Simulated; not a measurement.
# Fe6Ge2, PBE: a self-consistent calculation at fixed positions

Program: an electronic-structure code (development build), plane waves with its own PAW datasets. The cell matches entry 1001144 of the Crystallography Open Database, at 1.044 times its volume per atom.

## Input

Lengths are in Å, energies in eV and positions fractional. Keys for the starting density, mixing and convergence are left out.

```yaml
crystal:
  lattice:
    - [5.244575, 0.0, 0.0]
    - [-2.622287, 4.54194, 0.0]
    - [0.0, 0.0, 4.283729]
  atoms:
    - { symbol: Fe, position: [0.839, 0.678, 0.25] }
    - { symbol: Fe, position: [0.161, 0.839, 0.75] }
    - { symbol: Fe, position: [0.322, 0.161, 0.25] }
    - { symbol: Fe, position: [0.161, 0.322, 0.75] }
    - { symbol: Fe, position: [0.839, 0.161, 0.25] }
    - { symbol: Fe, position: [0.678, 0.839, 0.75] }
    - { symbol: Ge, position: [0.3333, 0.6667, 0.25] }
    - { symbol: Ge, position: [0.6666, 0.3333, 0.75] }
kpoints:
  mp_grid: { grid: [4, 4, 4], shift: [0.0, 0.0, 0.5] }
magnetization:
  spin_polarized: false
scf:
  occupations: { method: fermi_dirac }
  lower_state_search: "off"
hamiltonian:
  pseudopotentials: { kind: paw }
  xc: pbe
basis:
  ecutwfc: 420
```

## Result

- Free energy: -35471.0732 eV per cell, -4433.8841 eV per atom (its zero depends on the PAW datasets)
- Energy extrapolated to zero smearing: -35470.7076 eV per cell
- Valence electrons: 124
- k-points at the start of the run: 14
- Spin: not polarised

Electrons near each atom are the smooth valence density's integral over a sphere (radii in Å: Fe 1.40, Ge 1.40). The spheres may overlap, only waves up to 11 Å⁻¹ are summed, and the values aren't ionic charges.

| Atom | Electrons |
|---|---|
| Fe 1 | 15.84 |
| Fe 2 | 15.84 |
| Fe 3 | 15.84 |
| Fe 4 | 15.84 |
| Fe 5 | 15.84 |
| Fe 6 | 15.84 |
| Ge 7 | 13.25 |
| Ge 8 | 13.25 |

Long-wave Fourier components of the smooth valence density, as its integral over the cell times exp(-iG·r), in electrons:

| h k l | d, Å | Re | Im |
|---|---|---|---|
| 0 1 0 | 4.542 | 5.49 | 0.00 |
| 1 0 0 | 4.542 | 5.48 | 0.00 |
| 1 -1 0 | 4.542 | 5.48 | 0.00 |
| 0 1 1 | 3.116 | -1.53 | 0.00 |
| 0 1 -1 | 3.116 | 1.53 | 0.00 |
| 1 0 1 | 3.116 | 1.53 | -0.01 |
| 1 0 -1 | 3.116 | -1.53 | 0.01 |
| 1 -1 1 | 3.116 | -1.53 | 0.01 |
| 1 -1 -1 | 3.116 | 1.53 | -0.01 |
| 1 1 0 | 2.622 | -2.96 | 0.01 |
| 1 -2 0 | 2.622 | -2.96 | 0.01 |
| 2 -1 0 | 2.622 | -2.96 | 0.01 |
| 0 2 0 | 2.271 | -36.0 | 0.00 |
| 2 0 0 | 2.271 | -36.0 | -0.01 |

This state isn't known to be the ground state.
